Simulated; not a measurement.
# Cm2Cl6, PBE: a self-consistent calculation at fixed positions

Program: an electronic-structure code (development build), plane waves with its own PAW datasets. The cell is strained, with displaced atoms. It was generated, and needn't be a real material.

## Input

Lengths are in Å, energies in eV and positions fractional. Keys for the starting density, mixing and convergence are left out.

```yaml
crystal:
  lattice:
    - [3.704171, 6.395577, -0.010142]
    - [-3.708696, 6.398189, 0.005363]
    - [-0.008799, -0.001566, 4.226635]
  atoms:
    - { symbol: Cm, position: [0.302305, 0.319679, 0.310924] }
    - { symbol: Cm, position: [0.733015, 0.685368, 0.724498] }
    - { symbol: Cl, position: [0.357179, 0.929976, 0.222192] }
    - { symbol: Cl, position: [0.09481, 0.306762, 0.745009] }
    - { symbol: Cl, position: [0.670621, 0.477126, 0.285271] }
    - { symbol: Cl, position: [0.608843, 0.098934, 0.718219] }
    - { symbol: Cl, position: [0.941412, 0.705205, 0.264869] }
    - { symbol: Cl, position: [0.373306, 0.492847, 0.726982] }
kpoints:
  mp_grid: { grid: [3, 3, 4], shift: [0.0, 0.0, 0.5] }
magnetization:
  spin_polarized: false
scf:
  occupations: { method: fermi_dirac }
  lower_state_search: "off"
hamiltonian:
  pseudopotentials: { kind: paw }
  xc: pbe
basis:
  ecutwfc: 420
```

## Result

- Free energy: -38869.6144 eV per cell, -4858.7018 eV per atom (its zero depends on the PAW datasets)
- Energy extrapolated to zero smearing: -38868.9089 eV per cell
- Valence electrons: 78
- k-points at the start of the run: 18
- Spin: not polarised

Electrons near each atom are the smooth valence density's integral over a sphere (radii in Å: Cm 1.40, Cl 1.28). The spheres may overlap, only waves up to 11 Å⁻¹ are summed, and the values aren't ionic charges.

| Atom | Electrons |
|---|---|
| Cm 1 | 15.63 |
| Cm 2 | 15.46 |
| Cl 3 | 6.21 |
| Cl 4 | 6.36 |
| Cl 5 | 6.27 |
| Cl 6 | 6.30 |
| Cl 7 | 6.32 |
| Cl 8 | 6.38 |

Long-wave Fourier components of the smooth valence density, as its integral over the cell times exp(-iG·r), in electrons:

| h k l | d, Å | Re | Im |
|---|---|---|---|
| 0 1 0 | 6.416 | -17.7 | -1.75 |
| 1 0 0 | 6.412 | -11.4 | -0.45 |
| 1 1 0 | 6.397 | -27.9 | 3.93 |
| 0 0 1 | 4.227 | -9.39 | 0.75 |
| 1 -1 0 | 3.706 | 20.2 | -5.12 |
| 1 2 0 | 3.698 | 12.7 | -2.65 |
| 2 1 0 | 3.695 | 6.46 | -2.83 |
| 1 0 -1 | 3.535 | 18.1 | 0.45 |
| 0 1 1 | 3.535 | -3.26 | 2.10 |
| 1 1 -1 | 3.528 | 0.43 | -0.68 |
| 1 1 1 | 3.525 | 7.59 | -6.38 |
| 0 1 -1 | 3.524 | 11.7 | 3.64 |
| 1 0 1 | 3.522 | -13.8 | 0.79 |
| 0 2 0 | 3.208 | -8.36 | 1.65 |

This state isn't known to be the ground state.
